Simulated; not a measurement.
# GeTe, r2SCAN: a self-consistent calculation at fixed positions

Program: an electronic-structure code (development build), plane waves with its own PAW datasets. The cell matches entry 1537615 of the Crystallography Open Database, at 0.996 times its volume per atom.

## Input

Lengths are in Å, energies in eV and positions fractional. Keys for the starting density, mixing and convergence are left out.

```yaml
crystal:
  lattice:
    - [0.0, 2.989288, 2.989288]
    - [2.989288, 0.0, 2.989288]
    - [2.989288, 2.989288, 0.0]
  atoms:
    - { symbol: Ge, position: [0.0, 0.0, 0.0] }
    - { symbol: Te, position: [0.5, 0.5, 0.5] }
kpoints:
  mp_grid: { grid: [5, 5, 5], shift: [0.0, 0.0, 0.0] }
magnetization:
  spin_polarized: false
scf:
  occupations: { method: fermi_dirac, width: 0.0325 }
  lower_state_search: "off"
hamiltonian:
  pseudopotentials: { kind: paw }
  xc: r2scan
basis:
  ecutwfc: 500
```

## Result

- Free energy: -11297.7073 eV per cell, -5648.8537 eV per atom (its zero depends on the PAW datasets)
- Energy extrapolated to zero smearing: -11297.7073 eV per cell
- Valence electrons: 30
- k-points at the start of the run: 10
- Spin: not polarised

Electrons near each atom are the smooth valence density's integral over a sphere (radii in Å: Ge 1.40, Te 1.40). The spheres may overlap, only waves up to 11 Å⁻¹ are summed, and the values aren't ionic charges.

| Atom | Electrons |
|---|---|
| Ge 1 | 12.63 |
| Te 2 | 14.08 |

Long-wave Fourier components of the smooth valence density, as its integral over the cell times exp(-iG·r), in electrons:

| h k l | d, Å | Re | Im |
|---|---|---|---|
| 0 1 0 | 3.452 | -0.18 | 0.00 |
| 1 0 0 | 3.452 | -0.18 | 0.00 |
| 0 0 1 | 3.452 | -0.18 | 0.00 |
| 1 1 1 | 3.452 | -0.18 | 0.00 |
| 0 1 1 | 2.989 | 18.9 | 0.00 |
| 1 0 1 | 2.989 | 18.9 | 0.00 |
| 1 1 0 | 2.989 | 18.9 | 0.00 |
| 1 -1 0 | 2.114 | 14.0 | 0.00 |
| 0 1 -1 | 2.114 | 14.0 | 0.00 |
| 1 0 -1 | 2.114 | 14.0 | 0.00 |
| 1 2 1 | 2.114 | 14.0 | 0.00 |
| 2 1 1 | 2.114 | 14.0 | 0.00 |
| 1 1 2 | 2.114 | 14.0 | 0.00 |
| 1 -1 1 | 1.803 | 1.56 | 0.00 |

This state isn't known to be the ground state.
